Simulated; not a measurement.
# Re4, PBE: a self-consistent calculation at fixed positions

Program: an electronic-structure code (development build), plane waves with its own PAW datasets. The cell is strained, with displaced atoms. It was generated, and needn't be a real material.

## Input

Lengths are in Å, energies in eV and positions fractional. Keys for the starting density, mixing and convergence are left out.

```yaml
crystal:
  lattice:
    - [4.271391, 2.453217, -0.05121]
    - [-1.439526, 2.480461, -0.013965]
    - [1.38586, 2.423438, 4.53996]
  atoms:
    - { symbol: Re, position: [0.027473, 0.331348, 0.262562] }
    - { symbol: Re, position: [0.538785, 0.837523, 0.274528] }
    - { symbol: Re, position: [0.544462, 0.176038, 0.66534] }
    - { symbol: Re, position: [0.972121, 0.623496, 0.740463] }
kpoints:
  mp_grid: { grid: [4, 7, 4], shift: [0.0, 0.5, 0.5] }
magnetization:
  spin_polarized: false
scf:
  occupations: { method: fermi_dirac }
  lower_state_search: "off"
hamiltonian:
  pseudopotentials: { kind: paw }
  xc: pbe
basis:
  ecutwfc: 420
```

## Result

- Free energy: -43470.7590 eV per cell, -10867.6897 eV per atom (its zero depends on the PAW datasets)
- Energy extrapolated to zero smearing: -43470.6969 eV per cell
- Valence electrons: 60
- k-points at the start of the run: 56
- Spin: not polarised

Electrons near each atom are the smooth valence density's integral over a sphere (radii in Å: Re 1.40). The spheres may overlap, only waves up to 11 Å⁻¹ are summed, and the values aren't ionic charges.

| Atom | Electrons |
|---|---|
| Re 1 | 13.90 |
| Re 2 | 13.92 |
| Re 3 | 14.11 |
| Re 4 | 13.72 |

Long-wave Fourier components of the smooth valence density, as its integral over the cell times exp(-iG·r), in electrons:

| h k l | d, Å | Re | Im |
|---|---|---|---|
| 0 0 1 | 4.572 | -9.17 | -1.44 |
| 1 0 0 | 4.374 | 0.44 | 5.81 |
| 1 0 1 | 4.299 | 1.73 | -0.47 |
| 0 1 0 | 2.744 | -1.74 | -1.58 |
| 0 1 1 | 2.729 | -1.35 | -0.03 |
| 1 0 -1 | 2.616 | 5.94 | -2.18 |
| 1 0 2 | 2.568 | -2.35 | 1.47 |
| 1 -1 0 | 2.483 | -12.2 | 2.25 |
| 1 1 1 | 2.473 | -16.6 | -0.07 |
| 2 0 1 | 2.462 | -8.76 | 1.28 |
| 0 0 2 | 2.286 | -19.3 | -3.00 |
| 1 1 0 | 2.193 | -12.4 | 0.36 |
| 2 0 0 | 2.187 | 19.1 | -5.27 |
| 1 -1 -1 | 2.184 | -15.1 | 3.85 |

This state isn't known to be the ground state.
